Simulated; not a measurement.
# Ir2, r2SCANh: a self-consistent calculation at fixed positions

Program: an electronic-structure code (development build), plane waves with its own PAW datasets. The cell is a crystal's, with a point defect. It was generated, and needn't be a real material.

## Input

Lengths are in Å, energies in eV and positions fractional. Keys for the starting density, mixing and convergence are left out.

```yaml
crystal:
  lattice:
    - [2.934971, 0.049082, -0.012336]
    - [0.049082, 3.019939, 0.080811]
    - [-0.012336, 0.080811, 3.012584]
  atoms:
    - { symbol: Ir, position: [0.575667, 0.484228, 0.561137], spin: 1.0 }
    - { symbol: Ir, position: [0.058456, 0.85088, 0.059443], spin: 1.0 }
kpoints:
  mp_grid: { grid: [4, 4, 4], shift: [0, 0, 0] }
magnetization:
  spin_polarized: true
scf:
  occupations: { method: fermi_dirac }
hamiltonian:
  pseudopotentials: { kind: paw }
  xc: r2scanh
basis:
  ecutwfc: 500
```

## Result

The hybrid ran on the mesh above. Its free energy and density were then corrected to a 6×6×6 mesh, by adding the change that an r2SCAN run showed between the two meshes.

- Free energy: -23891.5794 eV per cell, -11945.7897 eV per atom (its zero depends on the PAW datasets)
- Valence electrons: 34
- k-points at the start of the run: 36
- Spin: collinear, with every site's spin moment under 0.01 μB

Electrons near each atom are the smooth valence density's integral over a sphere (radii in Å: Ir 1.40). The spheres may overlap, only waves up to 11 Å⁻¹ are summed, and the values aren't ionic charges.

| Atom | Electrons |
|---|---|
| Ir 1 | 16.75 |
| Ir 2 | 16.75 |

Long-wave Fourier components of the smooth valence density, as its integral over the cell times exp(-iG·r), in electrons:

| h k l | d, Å | Re | Im |
|---|---|---|---|
| 0 1 0 | 3.015 | -4.08 | 7.15 |
| 0 0 1 | 3.009 | 0.04 | 0.10 |
| 1 0 0 | 2.934 | 0.44 | 0.97 |
| 0 1 1 | 2.190 | 12.0 | 1.68 |
| 1 1 0 | 2.139 | 11.3 | 1.10 |
| 1 0 -1 | 2.111 | 12.5 | -0.53 |
| 1 0 1 | 2.091 | 8.57 | -8.83 |
| 0 1 -1 | 2.075 | 6.92 | 8.67 |
| 1 -1 0 | 2.069 | 6.66 | -9.11 |
| 1 1 1 | 1.769 | 1.13 | 3.91 |
| 1 -1 -1 | 1.740 | -1.63 | -2.61 |
| 1 1 -1 | 1.718 | -1.70 | 3.30 |
| 1 -1 1 | 1.671 | -2.62 | -0.68 |
| 0 2 0 | 1.508 | 1.96 | 3.31 |

This state isn't known to be the ground state.
